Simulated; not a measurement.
# TiFeO2, LDA +U: a self-consistent calculation at fixed positions

Program: an electronic-structure code (development build), plane waves with its own PAW datasets. The cell is a known structure type with other elements put in, at an estimated volume. It was generated, and needn't be a real material.

## Input

Lengths are in Å, energies in eV and positions fractional. Keys for the starting density, mixing and convergence are left out.

```yaml
crystal:
  lattice:
    - [0.69830842, -2.83232201, 0.0]
    - [0.69830842, -1.33007391, -2.50059226]
    - [5.39477614, 2.83232201, 0.0]
  atoms:
    - { symbol: Ti, position: [0.0, 0.0, 0.0], spin: 1, spin_axis: [0.88539, 0.46484, 0.0] }
    - { symbol: Fe, position: [0.0, 0.5, 0.5], spin: -4, spin_axis: [0.88539, 0.46484, 0.0] }
    - { symbol: O, position: [0.222, 0.889, 0.333] }
    - { symbol: O, position: [0.778, 0.111, 0.667] }
kpoints:
  mp_grid: { grid: [7, 7, 3], shift: [0.0, 0.0, 0.0] }
magnetization:
  noncollinear: true
  spin_orbit: false
scf:
  occupations: { method: methfessel_paxton, width: 0.0507 }
hamiltonian:
  pseudopotentials: { kind: paw }
  xc: lda
  hubbard:
    projectors: all-electron-ortho-atomic
    sites:
      - { species: Fe, l: d, u: 6.09, j: 0.83 }
      - { species: Ti, l: d, u: 7.67, j: 0.7 }
basis:
  ecutwfc: 420
```

## Result

- Free energy: -7973.7093 eV per cell, -1993.4273 eV per atom (its zero depends on the PAW datasets)
- Energy extrapolated to zero smearing: -7973.7093 eV per cell
- Valence electrons: 40
- k-points at the start of the run: 74
- Spin: spinor wavefunctions
- Total spin moment of the cell: about (-2.5, -1.3, 0.0) μB

Electrons near each atom are the smooth valence density's integral over a sphere (radii in Å: Ti 1.40, Fe 1.40, O 0.95). The spheres may overlap, only waves up to 11 Å⁻¹ are summed, and the values aren't ionic charges. The spin moments are the program's own, under a smooth weight round each atom that overlaps its neighbours', so an atom can show some of a neighbour's spin and they needn't add up to the total.

| Atom | Electrons | Spin moment (x, y, z), μB |
|---|---|---|
| Ti 1 | 11.33 | 1.25, 0.66, 0.00 |
| Fe 2 | 16.52 | -3.50, -1.84, 0.00 |
| O 3 | 5.86 | -0.64, -0.34, 0.00 |
| O 4 | 5.86 | -0.64, -0.34, 0.00 |

Eigenvalues of the Hubbard occupation matrices (spin and orbital together):

- Ti 1 3d: 0.01 0.01 0.05 0.05 0.06 0.06 0.26 0.29 0.94 0.94
- Fe 2 3d: 0.07 0.08 0.20 0.25 0.35 0.99 0.99 1.00 1.00 1.00

Long-wave Fourier components of the smooth valence density, as its integral over the cell times exp(-iG·r), in electrons:

| h k l | d, Å | Re | Im |
|---|---|---|---|
| 0 0 1 | 5.856 | -9.62 | 0.00 |
| 0 0 2 | 2.928 | 13.8 | 0.00 |
| 0 1 0 | 2.501 | 2.26 | 0.00 |
| 1 0 -1 | 2.501 | 2.28 | 0.00 |
| 1 1 0 | 2.501 | 2.26 | 0.00 |
| 0 1 1 | 2.428 | 17.2 | 0.00 |
| 1 0 0 | 2.428 | 17.2 | 0.00 |
| 1 1 -1 | 2.428 | 17.2 | 0.00 |
| 0 1 -1 | 2.190 | 8.11 | 0.00 |
| 1 0 -2 | 2.190 | 8.06 | 0.00 |
| 1 1 1 | 2.190 | 8.11 | 0.00 |
| 0 1 2 | 2.051 | -9.45 | 0.00 |
| 1 0 1 | 2.051 | -9.51 | 0.00 |
| 1 1 -2 | 2.051 | -9.45 | 0.00 |

This state isn't known to be the ground state.
